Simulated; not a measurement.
# Ba2P2F2, r2SCAN: a self-consistent calculation at fixed positions

Program: an electronic-structure code (development build), plane waves with its own PAW datasets. The cell is a known structure type with other elements put in, then strained and with its atoms displaced. It was generated, and needn't be a real material.

## Input

Lengths are in Å, energies in eV and positions fractional. Keys for the starting density, mixing and convergence are left out.

```yaml
crystal:
  lattice:
    - [4.160561, -0.115465, 0.14342]
    - [-0.115465, 4.119646, 0.06523]
    - [0.245362, 0.111595, 6.755341]
  atoms:
    - { symbol: Ba, position: [0.276923, 0.214544, 0.160915] }
    - { symbol: Ba, position: [0.718771, 0.800355, 0.853575] }
    - { symbol: P, position: [0.191556, 0.230726, 0.653506] }
    - { symbol: P, position: [0.661467, 0.760641, 0.345857] }
    - { symbol: F, position: [0.825548, 0.243982, 0.027659] }
    - { symbol: F, position: [0.250769, 0.711882, 0.013158] }
kpoints:
  mp_grid: { grid: [4, 5, 3], shift: [0.5, 0.5, 0.0] }
magnetization:
  spin_polarized: false
scf:
  occupations: { method: gaussian, width: 0.0106 }
  lower_state_search: "off"
hamiltonian:
  pseudopotentials: { kind: paw }
  xc: r2scan
basis:
  ecutwfc: 500
```

## Result

- Free energy: -15067.1110 eV per cell, -2511.1852 eV per atom (its zero depends on the PAW datasets)
- Energy extrapolated to zero smearing: -15067.1108 eV per cell
- Valence electrons: 44
- k-points at the start of the run: 30
- Spin: not polarised

Electrons near each atom are the smooth valence density's integral over a sphere (radii in Å: Ba 1.40, P 1.39, F 0.96). The spheres may overlap, only waves up to 11 Å⁻¹ are summed, and the values aren't ionic charges.

| Atom | Electrons |
|---|---|
| Ba 1 | 7.74 |
| Ba 2 | 7.65 |
| P 3 | 4.12 |
| P 4 | 4.13 |
| F 5 | 6.89 |
| F 6 | 6.89 |

Long-wave Fourier components of the smooth valence density, as its integral over the cell times exp(-iG·r), in electrons:

| h k l | d, Å | Re | Im |
|---|---|---|---|
| 0 0 1 | 6.740 | 17.4 | -2.14 |
| 1 0 0 | 4.147 | 0.28 | -1.03 |
| 0 1 0 | 4.113 | 2.23 | -0.32 |
| 1 0 1 | 3.652 | -1.71 | 1.00 |
| 0 1 1 | 3.567 | -3.83 | 0.64 |
| 0 1 -1 | 3.457 | 3.56 | -0.30 |
| 1 0 -1 | 3.424 | 5.11 | -1.51 |
| 0 0 2 | 3.370 | 6.69 | -2.69 |
| 1 -1 0 | 3.008 | -0.86 | 5.80 |
| 1 1 0 | 2.840 | 1.13 | -2.28 |
| 1 -1 1 | 2.775 | -9.03 | 4.53 |
| 1 -1 -1 | 2.720 | -6.85 | 2.31 |
| 1 0 2 | 2.713 | -3.77 | -2.21 |
| 1 1 1 | 2.689 | 7.06 | -1.26 |

This state isn't known to be the ground state.
